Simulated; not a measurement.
# CGeBH5, PBEsol: a self-consistent calculation at fixed positions

Program: an electronic-structure code (development build), plane waves with its own PAW datasets. The system is an isolated atom, molecule or cluster in a periodic box.

## Input

Lengths are in Å, energies in eV and positions fractional. Keys for the starting density, mixing and convergence are left out.

```yaml
crystal:
  lattice:
    - [10.057108, 0.0, 0.0]
    - [0.0, 11.893043, 0.0]
    - [0.0, 0.0, 9.294033]
  atoms:
    - { symbol: C, position: [0.540462769, 0.472572665, 0.564700906] }
    - { symbol: Ge, position: [0.486885298, 0.617546492, 0.488773198] }
    - { symbol: B, position: [0.45415751, 0.376871753, 0.553519049] }
    - { symbol: H, position: [0.638725069, 0.457029698, 0.606577528] }
    - { symbol: H, position: [0.595959831, 0.665934914, 0.390936978] }
    - { symbol: H, position: [0.361274931, 0.608425551, 0.399049643] }
    - { symbol: H, position: [0.468024188, 0.694495258, 0.609063022] }
    - { symbol: H, position: [0.379428026, 0.305504742, 0.547057873] }
kpoints:
  mp_grid: { grid: [1, 1, 1], shift: [0.0, 0.0, 0.0] }
magnetization:
  spin_polarized: false
scf:
  occupations: { method: fermi_dirac }
  lower_state_search: "off"
hamiltonian:
  pseudopotentials: { kind: paw }
  xc: pbesol
basis:
  ecutwfc: 420
```

## Result

- Free energy: -4727.7381 eV per cell, -590.9673 eV per atom (its zero depends on the PAW datasets)
- Energy extrapolated to zero smearing: -4727.7381 eV per cell
- Valence electrons: 26
- k-points at the start of the run: 1
- Spin: not polarised

Electrons near each atom are the smooth valence density's integral over a sphere (radii in Å: C 1.06, Ge 1.40, B 1.15, H 0.66). The spheres may overlap, only waves up to 11 Å⁻¹ are summed, and the values aren't ionic charges.

| Atom | Electrons |
|---|---|
| C 1 | 4.24 |
| Ge 2 | 13.72 |
| B 3 | 3.19 |
| H 4 | 0.84 |
| H 5 | 0.68 |
| H 6 | 0.69 |
| H 7 | 0.73 |
| H 8 | 0.81 |

Long-wave Fourier components of the smooth valence density, as its integral over the cell times exp(-iG·r), in electrons:

| h k l | d, Å | Re | Im |
|---|---|---|---|
| 0 1 0 | 11.893 | -18.8 | 7.74 |
| 1 0 0 | 10.057 | -23.4 | -1.20 |
| 0 0 1 | 9.294 | -23.2 | 1.73 |
| 1 1 0 | 7.679 | 17.1 | -7.22 |
| 1 -1 0 | 7.679 | 16.9 | 7.79 |
| 0 1 1 | 7.323 | 18.9 | -8.68 |
| 0 1 -1 | 7.323 | 14.7 | -5.72 |
| 1 0 1 | 6.826 | 20.8 | -0.39 |
| 1 0 -1 | 6.826 | 21.4 | 2.79 |
| 0 2 0 | 5.947 | 3.75 | -10.0 |
| 1 1 1 | 5.920 | -16.5 | 7.93 |
| 1 1 -1 | 5.920 | -14.4 | 5.42 |
| 1 -1 1 | 5.920 | -12.9 | -5.96 |
| 1 -1 -1 | 5.920 | -17.5 | -8.83 |

This state isn't known to be the ground state.
